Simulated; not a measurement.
# Ti6C4Al2H, PBE +U: a self-consistent calculation at fixed positions

Program: an electronic-structure code (development build), plane waves with its own PAW datasets. The cell is a crystal's, with a point defect. It was generated, and needn't be a real material.

## Input

Lengths are in Å, energies in eV and positions fractional. Keys for the starting density, mixing and convergence are left out.

```yaml
crystal:
  lattice:
    - [1.554451, 2.681102, 0.001093]
    - [-1.559743, 2.684158, -0.050757]
    - [0.316133, -0.174823, 19.401726]
  atoms:
    - { symbol: Ti, position: [0.979567, 0.007225, 0.006146] }
    - { symbol: Ti, position: [0.994033, 0.979028, 0.496099] }
    - { symbol: C, position: [0.252474, 0.361542, 0.562364] }
    - { symbol: C, position: [0.655875, 0.678274, 0.067896] }
    - { symbol: C, position: [0.358948, 0.382152, 0.92809] }
    - { symbol: C, position: [0.667291, 0.639678, 0.428851] }
    - { symbol: Ti, position: [0.333591, 0.273554, 0.13015] }
    - { symbol: Ti, position: [0.662291, 0.685281, 0.629553] }
    - { symbol: Ti, position: [0.285156, 0.379334, 0.353641] }
    - { symbol: Ti, position: [0.689601, 0.664957, 0.87655] }
    - { symbol: Al, position: [0.04326, 0.933168, 0.246597] }
    - { symbol: Al, position: [0.075935, 0.993114, 0.741502] }
    - { symbol: H, position: [0.740738, 0.649097, 0.270736] }
kpoints:
  mp_grid: { grid: [7, 7, 1], shift: [0.5, 0.5, 0.0] }
magnetization:
  spin_polarized: true
scf:
  occupations: { method: fermi_dirac }
hamiltonian:
  pseudopotentials: { kind: paw }
  xc: pbe
  hubbard:
    projectors: all-electron-ortho-atomic
    sites: [{ species: Ti, l: d, u_eff: 1.62 }]
total_charge: 2
basis:
  ecutwfc: 420
```

## Result

- Free energy: -17112.7176 eV per cell, -1316.3629 eV per atom (its zero depends on the PAW datasets)
- Energy extrapolated to zero smearing: -17112.6273 eV per cell
- Valence electrons: 93
- k-points at the start of the run: 25
- Spin: collinear, with every site's spin moment under 0.01 μB

Electrons near each atom are the smooth valence density's integral over a sphere (radii in Å: Ti 1.40, C 1.06, Al 1.40, H 0.66). The spheres may overlap, only waves up to 11 Å⁻¹ are summed, and the values aren't ionic charges.

| Atom | Electrons |
|---|---|
| Ti 1 | 11.13 |
| Ti 2 | 11.12 |
| C 3 | 3.80 |
| C 4 | 3.92 |
| C 5 | 3.90 |
| C 6 | 3.68 |
| Ti 7 | 11.02 |
| Ti 8 | 10.90 |
| Ti 9 | 10.83 |
| Ti 10 | 11.12 |
| Al 11 | 2.35 |
| Al 12 | 1.87 |
| H 13 | 0.68 |

Long-wave Fourier components of the smooth valence density, as its integral over the cell times exp(-iG·r), in electrons:

| h k l | d, Å | Re | Im |
|---|---|---|---|
| 0 0 1 | 19.391 | 0.95 | -3.00 |
| 0 0 2 | 9.696 | 22.3 | -0.42 |
| 0 0 3 | 6.464 | 2.56 | 2.56 |
| 0 0 4 | 4.848 | -15.9 | -2.79 |
| 0 0 5 | 3.878 | -6.57 | -0.30 |
| 0 0 6 | 3.232 | 12.2 | 0.55 |
| 0 0 7 | 2.770 | -1.94 | -8.42 |
| 0 1 0 | 2.694 | -3.57 | 2.39 |
| 1 0 0 | 2.691 | -0.49 | 0.82 |
| 0 1 -1 | 2.682 | 15.2 | -2.48 |
| 1 1 0 | 2.682 | -6.62 | 0.14 |
| 1 0 1 | 2.672 | -16.0 | 0.73 |
| 1 1 -1 | 2.664 | -12.2 | -1.38 |
| 1 0 -1 | 2.658 | 11.5 | 2.27 |

This state isn't known to be the ground state.
